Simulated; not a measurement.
# BiPr3, r2SCAN: a self-consistent calculation at fixed positions

Program: an electronic-structure code (development build), plane waves with its own PAW datasets. The cell is a known structure type with other elements put in, then strained and with its atoms displaced. It was generated, and needn't be a real material.

## Input

Lengths are in Å, energies in eV and positions fractional. Keys for the starting density, mixing and convergence are left out.

```yaml
crystal:
  lattice:
    - [5.032382, 0.099987, 0.003435]
    - [0.099987, 5.076254, -0.104576]
    - [0.003435, -0.104576, 4.838267]
  atoms:
    - { symbol: Bi, position: [0.984161, 0.945973, 0.005887] }
    - { symbol: Pr, position: [0.006064, 0.555234, 0.548637] }
    - { symbol: Pr, position: [0.499574, 0.051985, 0.508705] }
    - { symbol: Pr, position: [0.556032, 0.514808, 0.009876] }
kpoints:
  mp_grid: { grid: [4, 4, 4], shift: [0.0, 0.5, 0.5] }
magnetization:
  spin_polarized: false
scf:
  occupations: { method: fermi_dirac }
  lower_state_search: standard
hamiltonian:
  pseudopotentials: { kind: paw }
  xc: r2scan
basis:
  ecutwfc: 500
```

## Result

- Free energy: -33254.6983 eV per cell, -8313.6746 eV per atom (its zero depends on the PAW datasets)
- Energy extrapolated to zero smearing: -33254.3503 eV per cell
- Valence electrons: 54
- k-points at the start of the run: 32
- Spin: not polarised

Electrons near each atom are the smooth valence density's integral over a sphere (radii in Å: Bi 1.40, Pr 1.40). The spheres may overlap, only waves up to 11 Å⁻¹ are summed, and the values aren't ionic charges.

| Atom | Electrons |
|---|---|
| Bi 1 | 13.03 |
| Pr 2 | 10.56 |
| Pr 3 | 10.48 |
| Pr 4 | 10.54 |

Long-wave Fourier components of the smooth valence density, as its integral over the cell times exp(-iG·r), in electrons:

| h k l | d, Å | Re | Im |
|---|---|---|---|
| 0 1 0 | 5.070 | 1.75 | 5.02 |
| 1 0 0 | 5.029 | 2.86 | 4.05 |
| 0 0 1 | 4.835 | 2.76 | 2.28 |
| 1 1 0 | 3.643 | 1.84 | 5.89 |
| 0 1 -1 | 3.575 | 2.18 | 5.25 |
| 1 -1 0 | 3.502 | 2.80 | -8.22 |
| 1 0 1 | 3.490 | 3.51 | 5.21 |
| 1 0 -1 | 3.481 | 3.01 | 1.77 |
| 0 1 1 | 3.427 | 1.33 | 2.07 |
| 1 1 -1 | 2.950 | 22.5 | -0.37 |
| 1 -1 1 | 2.879 | 22.5 | -2.30 |
| 1 1 1 | 2.871 | 20.2 | -4.87 |
| 1 -1 -1 | 2.795 | 20.6 | 2.29 |
| 0 2 0 | 2.535 | 15.7 | -2.03 |

This state isn't known to be the ground state.
